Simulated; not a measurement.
# Ge2Li2O6, PBE: a self-consistent calculation at fixed positions

Program: an electronic-structure code (development build), plane waves with its own PAW datasets. The cell is a known structure type with other elements put in, at an estimated volume. It was generated, and needn't be a real material.

## Input

Lengths are in Å, energies in eV and positions fractional. Keys for the starting density, mixing and convergence are left out.

```yaml
crystal:
  lattice:
    - [2.345279, 4.062142, 0.0]
    - [-2.345279, 4.062142, 0.0]
    - [0.0, -2.708095, 4.62097]
  atoms:
    - { symbol: Ge, position: [0.3386, 0.3386, 0.0158] }
    - { symbol: Ge, position: [0.6614, 0.6614, 0.9842] }
    - { symbol: Li, position: [0.139, 0.139, 0.417] }
    - { symbol: Li, position: [0.861, 0.861, 0.583] }
    - { symbol: O, position: [0.2987, 0.5477, 0.7821] }
    - { symbol: O, position: [0.9357, 0.2987, 0.7821] }
    - { symbol: O, position: [0.5477, 0.9357, 0.7821] }
    - { symbol: O, position: [0.7013, 0.4523, 0.2179] }
    - { symbol: O, position: [0.0643, 0.7013, 0.2179] }
    - { symbol: O, position: [0.4523, 0.0643, 0.2179] }
kpoints:
  mp_grid: { grid: [5, 5, 4], shift: [0.5, 0.5, 0.0] }
magnetization:
  spin_polarized: false
scf:
  occupations: { method: fermi_dirac }
  lower_state_search: "off"
hamiltonian:
  pseudopotentials: { kind: paw }
  xc: pbe
basis:
  ecutwfc: 420
```

## Result

- Free energy: -12400.9982 eV per cell, -1240.0998 eV per atom (its zero depends on the PAW datasets)
- Energy extrapolated to zero smearing: -12400.8252 eV per cell
- Valence electrons: 70
- k-points at the start of the run: 51
- Spin: not polarised

Electrons near each atom are the smooth valence density's integral over a sphere (radii in Å: Ge 1.40, Li 1.40, O 0.95). The spheres may overlap, only waves up to 11 Å⁻¹ are summed, and the values aren't ionic charges.

| Atom | Electrons |
|---|---|
| Ge 1 | 16.08 |
| Ge 2 | 16.08 |
| Li 3 | 3.47 |
| Li 4 | 3.47 |
| O 5 | 5.81 |
| O 6 | 5.81 |
| O 7 | 5.81 |
| O 8 | 5.81 |
| O 9 | 5.81 |
| O 10 | 5.81 |

Long-wave Fourier components of the smooth valence density, as its integral over the cell times exp(-iG·r), in electrons:

| h k l | d, Å | Re | Im |
|---|---|---|---|
| 0 0 1 | 4.621 | 25.2 | 0.00 |
| 1 0 0 | 3.898 | -12.0 | 0.00 |
| 1 1 -1 | 3.898 | -12.0 | 0.00 |
| 0 1 0 | 3.898 | -12.0 | 0.00 |
| 1 0 -1 | 3.505 | -12.9 | 0.00 |
| 0 1 -1 | 3.505 | -12.9 | 0.00 |
| 1 1 0 | 3.505 | -12.9 | 0.00 |
| 1 0 1 | 2.636 | -12.5 | 0.00 |
| 1 1 -2 | 2.636 | -12.5 | 0.00 |
| 0 1 1 | 2.636 | -12.5 | 0.00 |
| 2 1 -1 | 2.345 | 9.36 | 0.00 |
| 1 2 -1 | 2.345 | 9.36 | 0.00 |
| 1 -1 0 | 2.345 | 9.36 | 0.00 |
| 0 0 2 | 2.311 | -2.26 | 0.00 |

This state isn't known to be the ground state.
